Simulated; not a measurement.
# Ta2O7SrLi2, BLYP: a self-consistent calculation at fixed positions

Program: an electronic-structure code (development build), plane waves with its own PAW datasets. The cell matches entry 7221013 of the Crystallography Open Database, at 0.961 times its volume per atom.

## Input

Lengths are in Å, energies in eV and positions fractional. Keys for the starting density, mixing and convergence are left out.

```yaml
crystal:
  lattice:
    - [-1.94872414, 1.94872414, 8.97915881]
    - [1.94872414, -1.94872414, 8.97915881]
    - [1.94872414, 1.94872414, -8.97915881]
  atoms:
    - { symbol: Ta, position: [0.38532, 0.38532, 0.0] }
    - { symbol: Ta, position: [0.61468, 0.61468, 0.0] }
    - { symbol: O, position: [0.2817, 0.2817, 0.0] }
    - { symbol: O, position: [0.7183, 0.7183, 0.0] }
    - { symbol: O, position: [0.6014, 0.1014, 0.5] }
    - { symbol: O, position: [0.1014, 0.6014, 0.5] }
    - { symbol: O, position: [0.3986, 0.8986, 0.5] }
    - { symbol: O, position: [0.8986, 0.3986, 0.5] }
    - { symbol: Sr, position: [0.0, 0.0, 0.0] }
    - { symbol: O, position: [0.5, 0.5, 0.0] }
    - { symbol: Li, position: [0.75, 0.25, 0.5] }
    - { symbol: Li, position: [0.25, 0.75, 0.5] }
kpoints:
  mp_grid: { grid: [5, 5, 6], shift: [0.0, 0.0, 0.0] }
magnetization:
  spin_polarized: false
scf:
  occupations: { method: methfessel_paxton, width: 0.0312 }
  lower_state_search: "off"
hamiltonian:
  pseudopotentials: { kind: paw }
  xc: blyp
basis:
  ecutwfc: 420
```

## Result

- Free energy: -27881.8520 eV per cell, -2323.4877 eV per atom (its zero depends on the PAW datasets)
- Energy extrapolated to zero smearing: -27881.8520 eV per cell
- Valence electrons: 84
- k-points at the start of the run: 48
- Spin: not polarised

Electrons near each atom are the smooth valence density's integral over a sphere (radii in Å: Ta 1.40, O 0.95, Sr 1.40, Li 1.40). The spheres may overlap, only waves up to 11 Å⁻¹ are summed, and the values aren't ionic charges.

| Atom | Electrons |
|---|---|
| Ta 1 | 12.16 |
| Ta 2 | 12.16 |
| O 3 | 5.81 |
| O 4 | 5.81 |
| O 5 | 5.85 |
| O 6 | 5.85 |
| O 7 | 5.85 |
| O 8 | 5.85 |
| Sr 9 | 8.11 |
| O 10 | 5.82 |
| Li 11 | 3.35 |
| Li 12 | 3.35 |

Long-wave Fourier components of the smooth valence density, as its integral over the cell times exp(-iG·r), in electrons:

| h k l | d, Å | Re | Im |
|---|---|---|---|
| 1 1 -1 | 8.979 | 8.35 | 0.00 |
| 2 2 -2 | 4.490 | -11.0 | 0.00 |
| 1 0 -1 | 3.809 | -13.3 | 0.00 |
| 0 1 0 | 3.809 | -13.3 | 0.00 |
| 0 1 -1 | 3.809 | -13.3 | 0.00 |
| 1 0 0 | 3.809 | -13.3 | 0.00 |
| 2 1 -2 | 3.266 | 13.5 | 0.00 |
| 1 2 -2 | 3.266 | 13.5 | 0.00 |
| 1 2 -1 | 3.266 | 13.5 | 0.00 |
| 2 1 -1 | 3.266 | 13.5 | 0.00 |
| 3 3 -3 | 2.993 | -16.8 | 0.00 |
| 0 0 1 | 2.756 | 8.03 | 0.00 |
| 1 -1 0 | 2.756 | 8.03 | 0.00 |
| 2 3 -3 | 2.641 | 2.60 | 0.00 |

This state isn't known to be the ground state.
